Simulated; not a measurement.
# LiCd, a composed functional: a self-consistent calculation at fixed positions

Program: an electronic-structure code (development build), plane waves with its own PAW datasets. The cell is a known structure type with other elements put in, then strained and with its atoms displaced. It was generated, and needn't be a real material.

## Input

Lengths are in Å, energies in eV and positions fractional. Keys for the starting density, mixing and convergence are left out.

```yaml
crystal:
  lattice:
    - [3.216632, -0.031986, 0.043622]
    - [-0.031986, 3.231469, 0.0132]
    - [0.043622, 0.0132, 3.299379]
  atoms:
    - { symbol: Li, position: [0.990191, 0.000705, 0.994367] }
    - { symbol: Cd, position: [0.486421, 0.512534, 0.506697] }
kpoints:
  mp_grid: { grid: [4, 4, 4], shift: [0, 0, 0] }
magnetization:
  spin_polarized: false
scf:
  occupations: { method: fermi_dirac }
hamiltonian:
  pseudopotentials: { kind: paw }
  xc:
    exchange: pbe
    correlation: pbe
    exx: [{ coeff: 0.248, omega: 1.129 }, { coeff: 0.128 }]
basis:
  ecutwfc: 420
```

## Result

The hybrid ran on the mesh above. Its free energy and density were then corrected to a 6×6×6 mesh, by adding the change that a PBE run showed between the two meshes.

- Free energy: -8462.7556 eV per cell, -4231.3778 eV per atom (its zero depends on the PAW datasets)
- Valence electrons: 23
- k-points at the start of the run: 36
- Spin: not polarised

Electrons near each atom are the smooth valence density's integral over a sphere (radii in Å: Li 1.40, Cd 1.40). The spheres may overlap, only waves up to 11 Å⁻¹ are summed, and the values aren't ionic charges.

| Atom | Electrons |
|---|---|
| Li 1 | 2.84 |
| Cd 2 | 18.76 |

Long-wave Fourier components of the smooth valence density, as its integral over the cell times exp(-iG·r), in electrons:

| h k l | d, Å | Re | Im |
|---|---|---|---|
| 0 0 1 | 3.298 | -12.3 | 0.68 |
| 0 1 0 | 3.231 | -12.1 | 1.11 |
| 1 0 0 | 3.215 | -12.1 | -1.08 |
| 1 0 1 | 2.334 | 12.5 | 0.63 |
| 0 1 1 | 2.318 | 12.4 | -1.26 |
| 1 -1 0 | 2.302 | 12.2 | 1.87 |
| 0 1 -1 | 2.298 | 12.4 | -0.46 |
| 1 0 -1 | 2.272 | 12.1 | 1.39 |
| 1 1 0 | 2.257 | 12.1 | 0.16 |
| 1 -1 1 | 1.900 | -7.14 | -0.91 |
| 1 1 1 | 1.884 | -7.10 | 0.44 |
| 1 -1 -1 | 1.876 | -6.88 | -1.70 |
| 1 1 -1 | 1.841 | -6.85 | -0.37 |
| 0 0 2 | 1.649 | 8.31 | -0.49 |

This state isn't known to be the ground state.
